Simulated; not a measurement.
# N4C2Co2, r2SCAN: a self-consistent calculation at fixed positions

Program: an electronic-structure code (development build), plane waves with its own PAW datasets. The cell is a known structure type with other elements put in, at an estimated volume. It was generated, and needn't be a real material.

## Input

Lengths are in Å, energies in eV and positions fractional. Keys for the starting density, mixing and convergence are left out.

```yaml
crystal:
  lattice:
    - [2.95556103, 0.0, 0.0]
    - [1.47778102, -3.0514376, 0.0]
    - [0.0, 0.0, -9.28570157]
  atoms:
    - { symbol: "N", position: [0.3826, 0.2348, 0.6185] }
    - { symbol: "N", position: [0.6174, 0.7652, 0.1185] }
    - { symbol: "N", position: [0.6174, 0.7652, 0.3815] }
    - { symbol: "N", position: [0.3826, 0.2348, 0.8815] }
    - { symbol: C, position: [0.3889, 0.2222, 0.75] }
    - { symbol: C, position: [0.6111, 0.7778, 0.25] }
    - { symbol: Co, position: [0.0, 0.0, 0.0] }
    - { symbol: Co, position: [0.0, 0.0, 0.5] }
kpoints:
  mp_grid: { grid: [7, 6, 2], shift: [0.5, 0.5, 0.5] }
magnetization:
  spin_polarized: false
scf:
  occupations: { method: fermi_dirac }
  lower_state_search: "off"
hamiltonian:
  pseudopotentials: { kind: paw }
  xc: r2scan
basis:
  ecutwfc: 500
```

## Result

- Free energy: -12302.8193 eV per cell, -1537.8524 eV per atom (its zero depends on the PAW datasets)
- Energy extrapolated to zero smearing: -12302.7467 eV per cell
- Valence electrons: 62
- k-points at the start of the run: 21
- Spin: not polarised

Electrons near each atom are the smooth valence density's integral over a sphere (radii in Å: N 1.02, C 1.06, Co 1.39). The spheres may overlap, only waves up to 11 Å⁻¹ are summed, and the values aren't ionic charges.

| Atom | Electrons |
|---|---|
| N 1 | 5.41 |
| N 2 | 5.41 |
| N 3 | 5.41 |
| N 4 | 5.41 |
| C 5 | 5.29 |
| C 6 | 5.29 |
| Co 7 | 16.91 |
| Co 8 | 16.91 |

Long-wave Fourier components of the smooth valence density, as the integral over the cell of the density times exp(-iG·r), in electrons:

| h k l | d, Å | Re | Im |
|---|---|---|---|
| 0 0 2 | 4.643 | 24.9 | 0.00 |
| 0 1 0 | 3.051 | 27.3 | 0.00 |
| 0 1 1 | 2.899 | 13.0 | 0.00 |
| 0 1 -1 | 2.899 | -13.0 | 0.00 |
| 1 1 0 | 2.660 | 11.6 | 0.00 |
| 1 0 0 | 2.660 | 11.6 | 0.00 |
| 1 1 1 | 2.557 | -7.64 | 0.00 |
| 1 1 -1 | 2.557 | 7.64 | 0.00 |
| 1 0 1 | 2.557 | 7.64 | 0.00 |
| 1 0 -1 | 2.557 | -7.64 | 0.00 |
| 0 1 2 | 2.550 | 22.4 | 0.00 |
| 0 1 -2 | 2.550 | 22.4 | 0.00 |
| 0 0 4 | 2.321 | 14.1 | 0.00 |
| 1 0 2 | 2.308 | 23.2 | 0.00 |

This state isn't known to be the ground state. Spin polarisation was switched off, and a magnetic state may lie much lower.
